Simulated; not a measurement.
# SnBaAg2Se4, a composed functional: a self-consistent calculation at fixed positions

Program: an electronic-structure code (development build), plane waves with its own PAW datasets. The cell is a known structure type with other elements put in, at an estimated volume. It was generated, and needn't be a real material.

## Input

Lengths are in Å, energies in eV and positions fractional. Keys for the starting density, mixing and convergence are left out.

```yaml
crystal:
  lattice:
    - [-3.580106, 3.68409, 4.186259]
    - [3.580106, -3.68409, 4.186259]
    - [3.580106, 3.68409, -4.186259]
  atoms:
    - { symbol: Sn, position: [0.5, 0.5, 0.0] }
    - { symbol: Ba, position: [0.0, 0.0, 0.0] }
    - { symbol: Ag, position: [0.7092, 0.2092, 0.5] }
    - { symbol: Ag, position: [0.2908, 0.7908, 0.5] }
    - { symbol: Se, position: [0.85125, 0.85325, 0.384] }
    - { symbol: Se, position: [0.46925, 0.46725, 0.616] }
    - { symbol: Se, position: [0.14875, 0.53275, 0.002] }
    - { symbol: Se, position: [0.53075, 0.14675, 0.998] }
kpoints:
  mp_grid: { grid: [3, 4, 4], shift: [0.5, 0.5, 0.0] }
magnetization:
  spin_polarized: false
scf:
  occupations: { method: fermi_dirac }
  lower_state_search: "off"
hamiltonian:
  pseudopotentials: { kind: paw }
  xc:
    exchange: { pbe: { weight: 1.0, kappa: 0.524, mu: 0.2303 } }
    correlation: pbe
basis:
  ecutwfc: 420
```

## Result

- Free energy: -49032.4454 eV per cell, -6129.0557 eV per atom (its zero depends on the PAW datasets)
- Energy extrapolated to zero smearing: -49032.4449 eV per cell
- Valence electrons: 126
- k-points at the start of the run: 24
- Spin: not polarised

Electrons near each atom are the smooth valence density's integral over a sphere (radii in Å: Sn 1.40, Ba 1.40, Ag 1.40, Se 1.40). The spheres may overlap, only waves up to 11 Å⁻¹ are summed, and the values aren't ionic charges.

| Atom | Electrons |
|---|---|
| Sn 1 | 12.66 |
| Ba 2 | 7.29 |
| Ag 3 | 17.97 |
| Ag 4 | 17.97 |
| Se 5 | 15.14 |
| Se 6 | 15.14 |
| Se 7 | 15.14 |
| Se 8 | 15.14 |

Long-wave Fourier components of the smooth valence density, as its integral over the cell times exp(-iG·r), in electrons:

| h k l | d, Å | Re | Im |
|---|---|---|---|
| 0 1 -1 | 5.531 | -24.0 | 0.00 |
| 1 0 0 | 5.531 | -24.0 | 0.00 |
| 0 1 0 | 5.442 | -6.77 | 0.00 |
| 1 0 -1 | 5.442 | -6.77 | 0.00 |
| 0 0 1 | 5.135 | -7.95 | 0.00 |
| 1 -1 0 | 5.135 | -7.95 | 0.00 |
| 1 1 -1 | 4.186 | -33.1 | 0.00 |
| 1 -1 1 | 3.684 | 6.58 | 0.00 |
| 1 -1 -1 | 3.580 | 5.50 | 0.00 |
| 0 2 -1 | 3.245 | 33.2 | -36.1 |
| 1 1 0 | 3.245 | 33.2 | 36.1 |
| 1 1 -2 | 3.245 | 33.2 | 36.1 |
| 2 0 -1 | 3.245 | 33.2 | -36.1 |
| 0 1 -2 | 3.051 | 7.88 | -23.7 |

This state isn't known to be the ground state.
